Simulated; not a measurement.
# Rb2MoNaF6, a composed functional: a self-consistent calculation at fixed positions

Program: an electronic-structure code (development build), plane waves with its own PAW datasets. The cell is strained, with displaced atoms. It was generated, and needn't be a real material.

## Input

Lengths are in Å, energies in eV and positions fractional. Keys for the starting density, mixing and convergence are left out.

```yaml
crystal:
  lattice:
    - [0.006453, 4.296728, 4.316574]
    - [4.300229, -0.007746, 4.330773]
    - [4.311755, 4.322453, -0.019272]
  atoms:
    - { symbol: Rb, position: [0.338047, 0.194628, 0.220314] }
    - { symbol: Rb, position: [0.758363, 0.754324, 0.695771] }
    - { symbol: Mo, position: [0.986426, 0.988756, 0.005686] }
    - { symbol: Na, position: [0.492036, 0.55549, 0.450221] }
    - { symbol: F, position: [0.766553, 0.26037, 0.177355] }
    - { symbol: F, position: [0.216447, 0.785787, 0.247875] }
    - { symbol: F, position: [0.203553, 0.785725, 0.760625] }
    - { symbol: F, position: [0.721565, 0.269741, 0.779983] }
    - { symbol: F, position: [0.232166, 0.201442, 0.776044] }
    - { symbol: F, position: [0.756797, 0.774716, 0.234096] }
kpoints:
  mp_grid: { grid: [4, 4, 4], shift: [0.0, 0.0, 0.0] }
magnetization:
  spin_polarized: false
scf:
  occupations: { method: fermi_dirac }
  lower_state_search: "off"
hamiltonian:
  pseudopotentials: { kind: paw }
  xc: { exchange: { rpw86: 0.56, pbe: 0.44 }, correlation: pbesol }
basis:
  ecutwfc: 420
```

## Result

- Free energy: -17959.8323 eV per cell, -1795.9832 eV per atom (its zero depends on the PAW datasets)
- Energy extrapolated to zero smearing: -17959.6394 eV per cell
- Valence electrons: 83
- k-points at the start of the run: 36
- Spin: not polarised

Electrons near each atom are the smooth valence density's integral over a sphere (radii in Å: Rb 1.40, Mo 1.40, Na 1.40, F 0.96). The spheres may overlap, only waves up to 11 Å⁻¹ are summed, and the values aren't ionic charges.

| Atom | Electrons |
|---|---|
| Rb 1 | 7.51 |
| Rb 2 | 7.46 |
| Mo 3 | 13.30 |
| Na 4 | 8.50 |
| F 5 | 6.76 |
| F 6 | 6.74 |
| F 7 | 6.75 |
| F 8 | 6.71 |
| F 9 | 6.73 |
| F 10 | 6.79 |

Long-wave Fourier components of the smooth valence density, as its integral over the cell times exp(-iG·r), in electrons:

| h k l | d, Å | Re | Im |
|---|---|---|---|
| 0 0 1 | 5.006 | 8.78 | -2.51 |
| 0 1 0 | 4.988 | 10.5 | 3.68 |
| 1 1 1 | 4.976 | 9.73 | 1.79 |
| 1 0 0 | 4.966 | 3.68 | 1.78 |
| 1 1 0 | 4.333 | 18.6 | -0.66 |
| 1 0 1 | 4.313 | 18.0 | 5.87 |
| 0 1 1 | 4.303 | 19.7 | -8.11 |
| 0 1 -1 | 3.069 | 10.3 | -7.96 |
| 1 0 -1 | 3.055 | 11.2 | -1.93 |
| 1 1 2 | 3.053 | 12.5 | 4.74 |
| 1 2 1 | 3.051 | 12.1 | -2.57 |
| 2 1 1 | 3.045 | 11.1 | 0.59 |
| 1 -1 0 | 3.040 | 11.1 | -7.72 |
| 1 1 -1 | 2.618 | 2.20 | 3.49 |

This state isn't known to be the ground state.
